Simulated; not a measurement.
# YB2Co3, PBE: a self-consistent calculation at fixed positions

Program: an electronic-structure code (development build), plane waves with its own PAW datasets. The cell is a known structure type with other elements put in, then strained and with its atoms displaced. It was generated, and needn't be a real material.

## Input

Lengths are in Å, energies in eV and positions fractional. Keys for the starting density, mixing and convergence are left out.

```yaml
crystal:
  lattice:
    - [4.960138, -0.044062, 0.058252]
    - [-2.518228, 4.536573, 0.023654]
    - [0.035651, 0.037299, 3.045143]
  atoms:
    - { symbol: "Y", position: [0.001105, 0.963673, 0.957406] }
    - { symbol: B, position: [0.378754, 0.6707, 0.891325] }
    - { symbol: B, position: [0.638727, 0.302575, 0.995612] }
    - { symbol: Co, position: [0.516831, 0.974225, 0.514223] }
    - { symbol: Co, position: [0.5107, 0.489468, 0.550135] }
    - { symbol: Co, position: [0.972381, 0.516978, 0.507781] }
kpoints:
  mp_grid: { grid: [4, 4, 6], shift: [0.0, 0.5, 0.5] }
magnetization:
  spin_polarized: false
scf:
  occupations: { method: gaussian, width: 0.0178 }
  lower_state_search: "off"
hamiltonian:
  pseudopotentials: { kind: paw }
  xc: pbe
basis:
  ecutwfc: 420
```

## Result

- Free energy: -19539.7564 eV per cell, -3256.6261 eV per atom (its zero depends on the PAW datasets)
- Energy extrapolated to zero smearing: -19539.7561 eV per cell
- Valence electrons: 68
- k-points at the start of the run: 48
- Spin: not polarised

Electrons near each atom are the smooth valence density's integral over a sphere (radii in Å: Y 1.40, B 1.15, Co 1.39). The spheres may overlap, only waves up to 11 Å⁻¹ are summed, and the values aren't ionic charges.

| Atom | Electrons |
|---|---|
| Y 1 | 9.12 |
| B 2 | 3.48 |
| B 3 | 3.02 |
| Co 4 | 17.42 |
| Co 5 | 17.66 |
| Co 6 | 17.21 |

Long-wave Fourier components of the smooth valence density, as its integral over the cell times exp(-iG·r), in electrons:

| h k l | d, Å | Re | Im |
|---|---|---|---|
| 0 1 0 | 4.513 | -9.12 | 4.61 |
| 1 -1 0 | 4.379 | -8.00 | -3.65 |
| 1 0 0 | 4.314 | -10.1 | 5.16 |
| 0 0 1 | 3.044 | -29.8 | 8.24 |
| 1 -2 0 | 2.593 | -5.34 | 9.11 |
| 0 1 1 | 2.552 | 13.5 | -4.12 |
| 1 1 0 | 2.552 | -5.47 | -0.49 |
| 1 0 1 | 2.526 | 13.8 | -7.18 |
| 1 -1 1 | 2.510 | 14.3 | 3.42 |
| 0 1 -1 | 2.496 | 14.9 | 0.63 |
| 1 -1 -1 | 2.489 | 14.3 | -2.32 |
| 2 -1 0 | 2.479 | -5.05 | -8.17 |
| 1 0 -1 | 2.450 | 13.5 | -0.23 |
| 0 2 0 | 2.256 | 32.8 | 3.95 |

This state isn't known to be the ground state.
